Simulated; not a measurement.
# Ba2BiSbO6, PBE: a self-consistent calculation at fixed positions

Program: an electronic-structure code (development build), plane waves with its own PAW datasets. The cell is strained, with displaced atoms. It was generated, and needn't be a real material. It carries a charge of +2 e.

## Input

Lengths are in Å, energies in eV and positions fractional. Keys for the starting density, mixing and convergence are left out.

```yaml
crystal:
  lattice:
    - [-0.002935, 5.97075, -0.001851]
    - [2.98239, -2.988155, 4.206203]
    - [3.031373, 2.985196, -4.220547]
  atoms:
    - { symbol: Ba, position: [0.234399, 0.748266, 0.257755] }
    - { symbol: Ba, position: [0.760906, 0.248605, 0.734581] }
    - { symbol: Bi, position: [0.000684, 0.00436, 0.002149] }
    - { symbol: Sb, position: [0.508633, 0.494727, 0.491819] }
    - { symbol: O, position: [0.280376, 0.327328, 0.771655] }
    - { symbol: O, position: [0.73211, 0.659696, 0.210525] }
    - { symbol: O, position: [0.2448, 0.243081, 0.282371] }
    - { symbol: O, position: [0.287959, 0.751371, 0.698901] }
    - { symbol: O, position: [0.796759, 0.786044, 0.697942] }
    - { symbol: O, position: [0.708305, 0.24521, 0.298102] }
kpoints:
  mp_grid: { grid: [4, 4, 4], shift: [0.0, 0.5, 0.5] }
magnetization:
  spin_polarized: false
scf:
  occupations: { method: gaussian, width: 0.2706 }
  lower_state_search: "off"
hamiltonian:
  pseudopotentials: { kind: paw }
  xc: pbe
total_charge: 2
basis:
  ecutwfc: 420
```

## Result

- Free energy: -34209.6419 eV per cell, -3420.9642 eV per atom (its zero depends on the PAW datasets)
- Energy extrapolated to zero smearing: -34209.5730 eV per cell
- Valence electrons: 84
- k-points at the start of the run: 32
- Spin: not polarised

Electrons near each atom are the smooth valence density's integral over a sphere (radii in Å: Ba 1.40, Bi 1.40, Sb 1.40, O 0.95). The spheres may overlap, only waves up to 11 Å⁻¹ are summed, and the values aren't ionic charges.

| Atom | Electrons |
|---|---|
| Ba 1 | 7.31 |
| Ba 2 | 7.31 |
| Bi 3 | 12.54 |
| Sb 4 | 13.89 |
| O 5 | 5.64 |
| O 6 | 5.63 |
| O 7 | 5.61 |
| O 8 | 5.57 |
| O 9 | 5.59 |
| O 10 | 5.66 |

Long-wave Fourier components of the smooth valence density, as the integral over the cell of the density times exp(-iG·r), in electrons:

| h k l | d, Å | Re | Im |
|---|---|---|---|
| 0 0 1 | 4.915 | -5.53 | -0.85 |
| 0 1 0 | 4.875 | -4.30 | -1.05 |
| 1 -1 1 | 4.873 | -4.26 | 0.52 |
| 1 0 0 | 4.870 | -2.00 | 0.37 |
| 1 -1 0 | 4.239 | 19.9 | -1.97 |
| 1 0 1 | 4.235 | 19.8 | 0.47 |
| 0 1 -1 | 4.212 | 19.4 | -1.49 |
| 0 1 1 | 3.007 | 12.5 | 1.41 |
| 1 0 -1 | 2.996 | 14.6 | -1.64 |
| 1 -1 2 | 2.996 | 14.7 | -0.34 |
| 2 -1 1 | 2.985 | 14.3 | -0.25 |
| 1 -2 1 | 2.980 | 15.7 | 1.21 |
| 1 1 0 | 2.977 | 16.4 | 1.82 |
| 1 -1 -1 | 2.565 | 5.83 | 0.89 |

This state isn't known to be the ground state.
